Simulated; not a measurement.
# Ge3Lu, r2SCAN: a self-consistent calculation at fixed positions

Program: an electronic-structure code (development build), plane waves with its own PAW datasets. The cell is a known structure type with other elements put in, at an estimated volume. It was generated, and needn't be a real material.

## Input

Lengths are in Å, energies in eV and positions fractional. Keys for the starting density, mixing and convergence are left out.

```yaml
crystal:
  lattice:
    - [4.156533, 0.0, 0.0]
    - [0.0, 4.156533, 0.0]
    - [0.0, 0.0, 4.156533]
  atoms:
    - { symbol: Ge, position: [0.0, 0.5, 0.5] }
    - { symbol: Ge, position: [0.5, 0.0, 0.5] }
    - { symbol: Ge, position: [0.5, 0.5, 0.0] }
    - { symbol: Lu, position: [0.0, 0.0, 0.0] }
kpoints:
  mp_grid: { grid: [4, 4, 4], shift: [0.0, 0.0, 0.0] }
magnetization:
  spin_polarized: false
scf:
  occupations: { method: fermi_dirac }
  lower_state_search: "off"
hamiltonian:
  pseudopotentials: { kind: paw }
  xc: r2scan
basis:
  ecutwfc: 500
```

## Result

- Free energy: -27653.3820 eV per cell, -6913.3455 eV per atom (its zero depends on the PAW datasets)
- Energy extrapolated to zero smearing: -27653.3504 eV per cell
- Valence electrons: 67
- k-points at the start of the run: 10
- Spin: not polarised

Electrons near each atom are the smooth valence density's integral over a sphere (radii in Å: Ge 1.40, Lu 1.40). The spheres may overlap, only waves up to 11 Å⁻¹ are summed, and the values aren't ionic charges.

| Atom | Electrons |
|---|---|
| Ge 1 | 12.98 |
| Ge 2 | 12.98 |
| Ge 3 | 12.98 |
| Lu 4 | 23.08 |

Long-wave Fourier components of the smooth valence density, as the integral over the cell of the density times exp(-iG·r), in electrons:

| h k l | d, Å | Re | Im |
|---|---|---|---|
| 0 0 1 | 4.157 | 8.81 | 0.00 |
| 0 1 0 | 4.157 | 8.81 | 0.00 |
| 1 0 0 | 4.157 | 8.81 | 0.00 |
| 0 1 1 | 2.939 | 7.35 | 0.00 |
| 0 1 -1 | 2.939 | 7.35 | 0.00 |
| 1 0 1 | 2.939 | 7.35 | 0.00 |
| 1 0 -1 | 2.939 | 7.35 | 0.00 |
| 1 1 0 | 2.939 | 7.35 | 0.00 |
| 1 -1 0 | 2.939 | 7.35 | 0.00 |
| 1 1 1 | 2.400 | 39.8 | 0.00 |
| 1 1 -1 | 2.400 | 39.8 | 0.00 |
| 1 -1 1 | 2.400 | 39.8 | 0.00 |
| 1 -1 -1 | 2.400 | 39.8 | 0.00 |
| 0 0 2 | 2.078 | 35.5 | 0.00 |

This state isn't known to be the ground state.
